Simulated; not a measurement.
# TbAg2In, PBE: a self-consistent calculation at fixed positions

Program: an electronic-structure code (development build), plane waves with its own PAW datasets. The cell is a known structure type with other elements put in, at an estimated volume. It was generated, and needn't be a real material.

## Input

Lengths are in Å, energies in eV and positions fractional. Keys for the starting density, mixing and convergence are left out.

```yaml
crystal:
  lattice:
    - [0.0, 3.463618, 3.463618]
    - [3.463618, 0.0, 3.463618]
    - [3.463618, 3.463618, 0.0]
  atoms:
    - { symbol: Tb, position: [0.0, 0.0, 0.0] }
    - { symbol: Ag, position: [0.25, 0.25, 0.25] }
    - { symbol: Ag, position: [0.75, 0.75, 0.75] }
    - { symbol: In, position: [0.5, 0.5, 0.5] }
kpoints:
  mp_grid: { grid: [5, 5, 5], shift: [0.0, 0.0, 0.0] }
magnetization:
  spin_polarized: false
scf:
  occupations: { method: fermi_dirac }
  lower_state_search: "off"
hamiltonian:
  pseudopotentials: { kind: paw }
  xc: pbe
basis:
  ecutwfc: 420
```

## Result

- Free energy: -30718.9137 eV per cell, -7679.7284 eV per atom (its zero depends on the PAW datasets)
- Energy extrapolated to zero smearing: -30718.4721 eV per cell
- Valence electrons: 70
- k-points at the start of the run: 10
- Spin: not polarised

Electrons near each atom are the smooth valence density's integral over a sphere (radii in Å: Tb 1.40, Ag 1.40, In 1.40). The spheres may overlap, only waves up to 11 Å⁻¹ are summed, and the values aren't ionic charges.

| Atom | Electrons |
|---|---|
| Tb 1 | 16.93 |
| Ag 2 | 18.14 |
| Ag 3 | 18.14 |
| In 4 | 11.50 |

Long-wave Fourier components of the smooth valence density, as its integral over the cell times exp(-iG·r), in electrons:

| h k l | d, Å | Re | Im |
|---|---|---|---|
| 0 1 0 | 3.999 | 4.64 | 0.00 |
| 1 0 0 | 3.999 | 4.64 | 0.00 |
| 1 1 1 | 3.999 | 4.64 | 0.00 |
| 0 0 1 | 3.999 | 4.64 | 0.00 |
| 1 1 0 | 3.464 | -6.39 | 0.00 |
| 0 1 1 | 3.464 | -6.39 | 0.00 |
| 1 0 1 | 3.464 | -6.39 | 0.00 |
| 1 -1 0 | 2.449 | 37.0 | 0.00 |
| 0 1 -1 | 2.449 | 37.0 | 0.00 |
| 1 0 -1 | 2.449 | 37.0 | 0.00 |
| 1 2 1 | 2.449 | 37.0 | 0.00 |
| 2 1 1 | 2.449 | 37.0 | 0.00 |
| 1 1 2 | 2.449 | 37.0 | 0.00 |
| 0 2 1 | 2.089 | 3.18 | 0.00 |

This state isn't known to be the ground state.
